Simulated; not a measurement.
# GeS4Ag2Ba, r2SCAN: a self-consistent calculation at fixed positions

Program: an electronic-structure code (development build), plane waves with its own PAW datasets. The cell is a crystal's, with a point defect. It was generated, and needn't be a real material. It carries a charge of -2 e.

## Input

Lengths are in Å, energies in eV and positions fractional. Keys for the starting density, mixing and convergence are left out.

```yaml
crystal:
  lattice:
    - [-3.11516, 3.174885, 3.70408]
    - [3.364939, -3.279953, 4.0063]
    - [3.345717, 3.51051, -3.793566]
  atoms:
    - { symbol: Ge, position: [0.504382, 0.507039, 0.003478] }
    - { symbol: S, position: [0.744057, 0.243483, 0.492608] }
    - { symbol: Ag, position: [0.252025, 0.747422, 0.499697] }
    - { symbol: S, position: [0.534032, 0.533525, 0.376514] }
    - { symbol: S, position: [0.466509, 0.840255, 0.998645] }
    - { symbol: S, position: [0.151568, 0.15344, 0.61869] }
    - { symbol: Ag, position: [0.851305, 0.463764, 0.002049] }
    - { symbol: Ba, position: [0.00143, 0.010985, 0.012696] }
kpoints:
  mp_grid: { grid: [4, 4, 4], shift: [0.5, 0.5, 0.5] }
magnetization:
  spin_polarized: false
scf:
  occupations: { method: fermi_dirac }
  lower_state_search: "off"
hamiltonian:
  pseudopotentials: { kind: paw }
  xc: r2scan
total_charge: -2
basis:
  ecutwfc: 500
```

## Result

- Free energy: -29078.9867 eV per cell, -3634.8733 eV per atom (its zero depends on the PAW datasets)
- Energy extrapolated to zero smearing: -29078.9404 eV per cell
- Valence electrons: 88
- k-points at the start of the run: 32
- Spin: not polarised

Electrons near each atom are the smooth valence density's integral over a sphere (radii in Å: Ge 1.40, S 1.32, Ag 1.40, Ba 1.40). The spheres may overlap, only waves up to 11 Å⁻¹ are summed, and the values aren't ionic charges.

| Atom | Electrons |
|---|---|
| Ge 1 | 14.09 |
| S 2 | 5.38 |
| Ag 3 | 18.28 |
| S 4 | 5.59 |
| S 5 | 5.65 |
| S 6 | 5.50 |
| Ag 7 | 18.64 |
| Ba 8 | 7.48 |

Long-wave Fourier components of the smooth valence density, as the integral over the cell of the density times exp(-iG·r), in electrons:

| h k l | d, Å | Re | Im |
|---|---|---|---|
| 0 1 0 | 5.220 | -21.0 | 9.25 |
| 0 1 -1 | 5.118 | -20.6 | -14.2 |
| 1 0 0 | 4.967 | -2.47 | -2.02 |
| 0 0 1 | 4.898 | 11.6 | -1.33 |
| 1 0 -1 | 4.892 | -2.28 | 21.6 |
| 1 -1 0 | 4.566 | -9.09 | -6.21 |
| 1 1 -1 | 3.848 | -12.2 | -10.9 |
| 1 -1 -1 | 3.344 | 14.1 | -6.35 |
| 1 -1 1 | 3.336 | 13.8 | -6.92 |
| 1 1 0 | 3.064 | 24.2 | -18.8 |
| 0 2 -1 | 3.042 | 36.9 | 12.9 |
| 1 1 -2 | 2.989 | 23.8 | -17.8 |
| 0 1 1 | 2.904 | -14.5 | -6.25 |
| 1 0 1 | 2.855 | 1.35 | 22.8 |

This state isn't known to be the ground state.
